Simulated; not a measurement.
# S12Tl11Si4, r2SCAN: a self-consistent calculation at fixed positions

Program: an electronic-structure code (development build), plane waves with its own PAW datasets. The cell is a crystal's, with a point defect. It was generated, and needn't be a real material.

## Input

Lengths are in Å, energies in eV and positions fractional. Keys for the starting density, mixing and convergence are left out.

```yaml
crystal:
  lattice:
    - [6.703588, -0.04158, -6.958109]
    - [-0.049817, 10.081734, 0.012827]
    - [4.756035, -0.014344, 6.994268]
  atoms:
    - { symbol: S, position: [0.132182, 0.257091, 0.556428] }
    - { symbol: S, position: [0.613022, 0.243131, 0.061675] }
    - { symbol: S, position: [0.379082, 0.73144, 0.947762] }
    - { symbol: S, position: [0.870017, 0.752371, 0.438061] }
    - { symbol: Tl, position: [0.210567, 0.571455, 0.530768] }
    - { symbol: Tl, position: [0.703516, 0.556206, 0.033278] }
    - { symbol: Tl, position: [0.286996, 0.059357, 0.969256] }
    - { symbol: Tl, position: [0.29041, 0.449381, 0.963445] }
    - { symbol: Tl, position: [0.804486, 0.445025, 0.461228] }
    - { symbol: Tl, position: [0.197885, 0.946091, 0.531261] }
    - { symbol: Tl, position: [0.693432, 0.952703, 0.028927] }
    - { symbol: Si, position: [0.081437, 0.248937, 0.318219] }
    - { symbol: Si, position: [0.569464, 0.248324, 0.815373] }
    - { symbol: Si, position: [0.42995, 0.739258, 0.164516] }
    - { symbol: Si, position: [0.925782, 0.74407, 0.666306] }
    - { symbol: S, position: [0.044392, 0.088493, 0.236059] }
    - { symbol: S, position: [0.525409, 0.07912, 0.706048] }
    - { symbol: S, position: [0.456402, 0.578518, 0.289769] }
    - { symbol: S, position: [0.975136, 0.592749, 0.793943] }
    - { symbol: S, position: [0.480099, 0.918864, 0.289865] }
    - { symbol: S, position: [0.961219, 0.924141, 0.792908] }
    - { symbol: S, position: [0.026787, 0.411433, 0.215515] }
    - { symbol: S, position: [0.55077, 0.413721, 0.699896] }
    - { symbol: Tl, position: [0.410436, 0.253691, 0.394975] }
    - { symbol: Tl, position: [0.917314, 0.2514, 0.886465] }
    - { symbol: Tl, position: [0.061853, 0.755787, 0.103402] }
    - { symbol: Tl, position: [0.57776, 0.749577, 0.59007] }
kpoints:
  mp_grid: { grid: [2, 2, 2], shift: [0.0, 0.5, 0.0] }
magnetization:
  spin_polarized: false
scf:
  occupations: { method: fermi_dirac, width: 0.1058 }
  lower_state_search: "off"
hamiltonian:
  pseudopotentials: { kind: paw }
  xc: r2scan
total_charge: -1
basis:
  ecutwfc: 500
```

## Result

- Free energy: -139471.3215 eV per cell, -5165.6045 eV per atom (its zero depends on the PAW datasets)
- Energy extrapolated to zero smearing: -139471.1287 eV per cell
- Valence electrons: 232
- k-points at the start of the run: 4
- Spin: not polarised

Electrons near each atom are the smooth valence density's integral over a sphere (radii in Å: S 1.32, Tl 1.40, Si 1.40). The spheres may overlap, only waves up to 11 Å⁻¹ are summed, and the values aren't ionic charges.

| Atom | Electrons |
|---|---|
| S 1 | 5.49 |
| S 2 | 5.42 |
| S 3 | 5.68 |
| S 4 | 5.54 |
| Tl 5 | 11.15 |
| Tl 6 | 11.15 |
| Tl 7 | 11.14 |
| Tl 8 | 11.17 |
| Tl 9 | 11.14 |
| Tl 10 | 11.15 |
| Tl 11 | 11.15 |
| Si 12 | 5.17 |
| Si 13 | 4.54 |
| Si 14 | 4.76 |
| Si 15 | 4.64 |
| S 16 | 5.73 |
| S 17 | 5.52 |
| S 18 | 5.54 |
| S 19 | 5.59 |
| S 20 | 5.37 |
| S 21 | 5.37 |
| S 22 | 5.58 |
| S 23 | 5.53 |
| Tl 24 | 11.17 |
| Tl 25 | 11.16 |
| Tl 26 | 11.17 |
| Tl 27 | 11.17 |

Long-wave Fourier components of the smooth valence density, as its integral over the cell times exp(-iG·r), in electrons:

| h k l | d, Å | Re | Im |
|---|---|---|---|
| 0 1 0 | 10.081 | -11.3 | 4.22 |
| 1 0 0 | 9.456 | -2.51 | -11.8 |
| 0 0 1 | 8.278 | 9.33 | 0.95 |
| 1 0 -1 | 6.979 | 5.87 | 10.1 |
| 1 -1 0 | 6.930 | 2.29 | -10.4 |
| 1 1 0 | 6.864 | -7.36 | -8.15 |
| 0 1 -1 | 6.414 | 8.44 | -6.59 |
| 0 1 1 | 6.381 | 10.6 | -1.77 |
| 1 -1 -1 | 5.745 | -2.63 | 11.8 |
| 1 1 -1 | 5.731 | 11.4 | 6.26 |
| 1 0 1 | 5.677 | -4.51 | 11.6 |
| 0 2 0 | 5.041 | 3.09 | 2.81 |
| 1 -1 1 | 4.967 | -5.21 | 6.90 |
| 1 1 1 | 4.927 | 4.07 | 12.6 |

This state isn't known to be the ground state.
